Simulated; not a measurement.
# In4Eu2, r2SCAN: a self-consistent calculation at fixed positions

Program: an electronic-structure code (development build), plane waves with its own PAW datasets. The cell is a slab in vacuum. It was generated, and needn't be a real material.

## Input

Lengths are in Å, energies in eV and positions fractional. Keys for the starting density, mixing and convergence are left out.

```yaml
crystal:
  lattice:
    - [5.019527, 0.0, 0.0]
    - [-2.599272, 4.376736, 0.0]
    - [0.0, 0.0, 23.33245759]
  atoms:
    - { symbol: In, position: [0.332897, 0.670822, 0.43930648] }
    - { symbol: In, position: [0.684202, 0.346817, 0.59983276] }
    - { symbol: In, position: [0.357585, 0.682807, 0.63570061] }
    - { symbol: In, position: [0.646315, 0.310528, 0.46733414] }
    - { symbol: Eu, position: [0.989411, 0.966895, 0.36429939] }
    - { symbol: Eu, position: [0.047574, 0.044395, 0.53760103] }
kpoints:
  mp_grid: { grid: [4, 4, 1], shift: [0.0, 0.0, 0.0] }
magnetization:
  spin_polarized: false
scf:
  occupations: { method: fermi_dirac }
hamiltonian:
  pseudopotentials: { kind: paw }
  xc: r2scan
efield:
  axis: 3
  dipole_correction: true
basis:
  ecutwfc: 500
```

## Result

- Free energy: -39993.4534 eV per cell, -6665.5756 eV per atom (its zero depends on the PAW datasets)
- Energy extrapolated to zero smearing: -39993.2784 eV per cell
- Valence electrons: 86
- k-points at the start of the run: 10
- Spin: not polarised

Electrons near each atom are the smooth valence density's integral over a sphere (radii in Å: In 1.40, Eu 1.40). The spheres may overlap, only waves up to 11 Å⁻¹ are summed, and the values aren't ionic charges.

| Atom | Electrons |
|---|---|
| In 1 | 11.50 |
| In 2 | 11.51 |
| In 3 | 11.34 |
| In 4 | 11.52 |
| Eu 5 | 14.66 |
| Eu 6 | 14.71 |

Long-wave Fourier components of the smooth valence density, as its integral over the cell times exp(-iG·r), in electrons:

| h k l | d, Å | Re | Im |
|---|---|---|---|
| 0 0 1 | 23.332 | -70.8 | 1.14 |
| 0 0 2 | 11.666 | 35.0 | -1.92 |
| 0 0 3 | 7.777 | 0.00 | 1.57 |
| 0 0 4 | 5.833 | -16.9 | 0.46 |
| 0 0 5 | 4.667 | 13.6 | -3.74 |
| 1 -1 0 | 4.393 | 4.92 | -1.71 |
| 0 1 0 | 4.377 | 6.11 | -0.50 |
| 1 -1 1 | 4.317 | -4.71 | -6.65 |
| 1 -1 -1 | 4.317 | -2.01 | 12.5 |
| 1 0 0 | 4.316 | 3.27 | -2.25 |
| 0 1 1 | 4.302 | -2.27 | -6.76 |
| 0 1 -1 | 4.302 | -6.69 | 13.1 |
| 1 0 1 | 4.244 | -1.82 | -9.06 |
| 1 0 -1 | 4.244 | -2.29 | 11.2 |

This state isn't known to be the ground state.
